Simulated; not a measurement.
# Sc2Bi6, PBE: a self-consistent calculation at fixed positions

Program: an electronic-structure code (development build), plane waves with its own PAW datasets. The cell is a known structure type with other elements put in, then strained and with its atoms displaced. It was generated, and needn't be a real material.

## Input

Lengths are in Å, energies in eV and positions fractional. Keys for the starting density, mixing and convergence are left out.

```yaml
crystal:
  lattice:
    - [3.372773, 5.97362, 0.153349]
    - [-3.230318, 5.891373, 0.113544]
    - [0.030517, 0.118136, 5.199305]
  atoms:
    - { symbol: Sc, position: [0.339211, 0.341829, 0.244231] }
    - { symbol: Sc, position: [0.658174, 0.672341, 0.755683] }
    - { symbol: Bi, position: [0.840176, 0.824046, 0.255806] }
    - { symbol: Bi, position: [0.193514, 0.642036, 0.755406] }
    - { symbol: Bi, position: [0.36277, 0.820089, 0.256781] }
    - { symbol: Bi, position: [0.167199, 0.17992, 0.760068] }
    - { symbol: Bi, position: [0.850844, 0.323115, 0.246423] }
    - { symbol: Bi, position: [0.657657, 0.173735, 0.764467] }
kpoints:
  mp_grid: { grid: [3, 3, 4], shift: [0.0, 0.0, 0.0] }
magnetization:
  spin_polarized: false
scf:
  occupations: { method: fermi_dirac }
  lower_state_search: "off"
hamiltonian:
  pseudopotentials: { kind: paw }
  xc: pbe
basis:
  ecutwfc: 420
```

## Result

- Free energy: -78650.9043 eV per cell, -9831.3630 eV per atom (its zero depends on the PAW datasets)
- Energy extrapolated to zero smearing: -78650.8099 eV per cell
- Valence electrons: 112
- k-points at the start of the run: 19
- Spin: not polarised

Electrons near each atom are the smooth valence density's integral over a sphere (radii in Å: Sc 1.40, Bi 1.40). The spheres may overlap, only waves up to 11 Å⁻¹ are summed, and the values aren't ionic charges.

| Atom | Electrons |
|---|---|
| Sc 1 | 9.50 |
| Sc 2 | 9.47 |
| Bi 3 | 12.91 |
| Bi 4 | 12.94 |
| Bi 5 | 12.93 |
| Bi 6 | 12.92 |
| Bi 7 | 12.91 |
| Bi 8 | 12.93 |

Long-wave Fourier components of the smooth valence density, as its integral over the cell times exp(-iG·r), in electrons:

| h k l | d, Å | Re | Im |
|---|---|---|---|
| 1 1 0 | 5.927 | 1.40 | -0.07 |
| 1 0 0 | 5.827 | -0.34 | -1.07 |
| 0 1 0 | 5.709 | -0.78 | -0.93 |
| 0 0 1 | 5.195 | 2.19 | -0.07 |
| 1 1 1 | 3.997 | -4.96 | 0.71 |
| 1 0 1 | 3.941 | 5.70 | -1.87 |
| 0 1 1 | 3.866 | 5.73 | -3.15 |
| 1 1 -1 | 3.822 | 4.98 | 0.23 |
| 0 1 -1 | 3.820 | -6.19 | -0.88 |
| 1 0 -1 | 3.818 | -5.86 | 1.96 |
| 2 1 0 | 3.427 | -3.92 | -0.42 |
| 1 2 0 | 3.355 | -3.70 | -2.14 |
| 1 -1 0 | 3.301 | -3.00 | 6.28 |
| 2 2 0 | 2.963 | -31.2 | 2.30 |

This state isn't known to be the ground state.
